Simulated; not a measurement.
# Se6Al4, PBE: a self-consistent calculation at fixed positions

Program: an electronic-structure code (development build), plane waves with its own PAW datasets. The cell is a slab in vacuum. It was generated, and needn't be a real material.

## Input

Lengths are in Å, energies in eV and positions fractional. Keys for the starting density, mixing and convergence are left out.

```yaml
crystal:
  lattice:
    - [6.622012, 0.0, 0.0]
    - [-0.108093, 7.281177, 0.0]
    - [0.0, 0.0, 17.422175]
  atoms:
    - { symbol: Se, position: [0.539937, 0.187125, 0.11682] }
    - { symbol: Se, position: [0.227849, 0.839297, 0.20954] }
    - { symbol: Se, position: [0.997486, 0.049388, 0.031821] }
    - { symbol: Se, position: [0.720663, 0.675987, 0.114113] }
    - { symbol: Se, position: [0.027611, 0.394722, 0.218179] }
    - { symbol: Se, position: [0.171661, 0.572716, 0.0366] }
    - { symbol: Al, position: [0.186014, 0.131153, 0.154079] }
    - { symbol: Al, position: [0.511565, 0.457645, 0.06012] }
    - { symbol: Al, position: [0.721651, 0.233618, 0.239927] }
    - { symbol: Al, position: [0.036764, 0.59456, 0.142277] }
kpoints:
  mp_grid: { grid: [3, 3, 1], shift: [0.0, 0.5, 0.0] }
magnetization:
  spin_polarized: false
scf:
  occupations: { method: fermi_dirac, width: 0.0257 }
  lower_state_search: "off"
hamiltonian:
  pseudopotentials: { kind: paw }
  xc: pbe
basis:
  ecutwfc: 420
```

## Result

- Free energy: -34963.9442 eV per cell, -3496.3944 eV per atom (its zero depends on the PAW datasets)
- Energy extrapolated to zero smearing: -34963.9276 eV per cell
- Valence electrons: 108
- k-points at the start of the run: 5
- Spin: not polarised

Electrons near each atom are the smooth valence density's integral over a sphere (radii in Å: Se 1.40, Al 1.40). The spheres may overlap, only waves up to 11 Å⁻¹ are summed, and the values aren't ionic charges.

| Atom | Electrons |
|---|---|
| Se 1 | 15.18 |
| Se 2 | 15.06 |
| Se 3 | 14.72 |
| Se 4 | 15.16 |
| Se 5 | 15.44 |
| Se 6 | 15.18 |
| Al 7 | 2.15 |
| Al 8 | 2.28 |
| Al 9 | 1.88 |
| Al 10 | 3.46 |

Long-wave Fourier components of the smooth valence density, as its integral over the cell times exp(-iG·r), in electrons:

| h k l | d, Å | Re | Im |
|---|---|---|---|
| 0 0 1 | 17.422 | 67.8 | -66.8 |
| 0 0 2 | 8.711 | 2.00 | -62.6 |
| 0 1 0 | 7.281 | -5.95 | 2.21 |
| 0 1 1 | 6.718 | -1.31 | 7.63 |
| 0 1 -1 | 6.718 | -3.20 | -2.82 |
| 1 0 0 | 6.621 | 21.7 | -12.1 |
| 1 0 1 | 6.189 | 4.36 | -14.2 |
| 1 0 -1 | 6.189 | 19.1 | 6.23 |
| 0 0 3 | 5.807 | -14.4 | -19.8 |
| 0 1 2 | 5.587 | 5.31 | 4.61 |
| 0 1 -2 | 5.587 | 0.58 | -2.45 |
| 1 0 2 | 5.271 | 3.84 | 5.11 |
| 1 0 -2 | 5.271 | -1.22 | 4.50 |
| 1 -1 0 | 4.935 | -13.2 | -2.65 |

This state isn't known to be the ground state.
